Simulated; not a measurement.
# Pd6Mn2, r2SCAN: a self-consistent calculation at fixed positions

Program: an electronic-structure code (development build), plane waves with its own PAW datasets. The cell matches entry 1523902 of the Crystallography Open Database, at 0.975 times its volume per atom.

## Input

Lengths are in Å, energies in eV and positions fractional. Keys for the starting density, mixing and convergence are left out.

```yaml
crystal:
  lattice:
    - [0.0, 3.879777, 0.0]
    - [3.879777, 0.0, 0.0]
    - [1.939888, 1.939888, -7.682216]
  atoms:
    - { symbol: Pd, position: [0.75, 0.25, 0.5] }
    - { symbol: Pd, position: [0.25, 0.75, 0.5] }
    - { symbol: Pd, position: [0.5, 0.0, 0.0] }
    - { symbol: Pd, position: [0.0, 0.5, 0.0] }
    - { symbol: Pd, position: [0.3745, 0.3745, 0.251] }
    - { symbol: Pd, position: [0.6255, 0.6255, 0.749] }
    - { symbol: Mn, position: [0.12465, 0.12465, 0.7507] }
    - { symbol: Mn, position: [0.87535, 0.87535, 0.2493] }
kpoints:
  mp_grid: { grid: [5, 5, 3], shift: [0.0, 0.0, 0.0] }
magnetization:
  spin_polarized: false
scf:
  occupations: { method: gaussian, width: 0.0742 }
  lower_state_search: "off"
hamiltonian:
  pseudopotentials: { kind: paw }
  xc: r2scan
basis:
  ecutwfc: 500
```

## Result

- Free energy: -49719.4908 eV per cell, -6214.9363 eV per atom (its zero depends on the PAW datasets)
- Energy extrapolated to zero smearing: -49719.4698 eV per cell
- Valence electrons: 138
- k-points at the start of the run: 24
- Spin: not polarised

Electrons near each atom are the smooth valence density's integral over a sphere (radii in Å: Pd 1.40, Mn 1.40). The spheres may overlap, only waves up to 11 Å⁻¹ are summed, and the values aren't ionic charges.

| Atom | Electrons |
|---|---|
| Pd 1 | 17.42 |
| Pd 2 | 17.42 |
| Pd 3 | 17.42 |
| Pd 4 | 17.42 |
| Pd 5 | 17.42 |
| Pd 6 | 17.42 |
| Mn 7 | 14.35 |
| Mn 8 | 14.35 |

Long-wave Fourier components of the smooth valence density, as its integral over the cell times exp(-iG·r), in electrons:

| h k l | d, Å | Re | Im |
|---|---|---|---|
| 0 0 1 | 7.682 | -0.09 | 0.00 |
| 0 0 2 | 3.841 | 3.77 | 0.00 |
| 0 1 1 | 3.762 | -2.52 | 0.00 |
| 1 0 1 | 3.762 | -2.52 | 0.00 |
| 0 1 0 | 3.762 | -2.52 | 0.00 |
| 1 0 0 | 3.762 | -2.52 | 0.00 |
| 0 1 2 | 3.093 | 2.19 | 0.00 |
| 0 1 -1 | 3.093 | 2.19 | 0.00 |
| 1 0 2 | 3.093 | 2.19 | 0.00 |
| 1 0 -1 | 3.093 | 2.19 | 0.00 |
| 1 1 1 | 2.743 | -2.06 | 0.00 |
| 1 -1 0 | 2.743 | -2.06 | 0.00 |
| 1 1 0 | 2.584 | -0.06 | 0.00 |
| 1 1 2 | 2.584 | -0.06 | 0.00 |

This state isn't known to be the ground state.
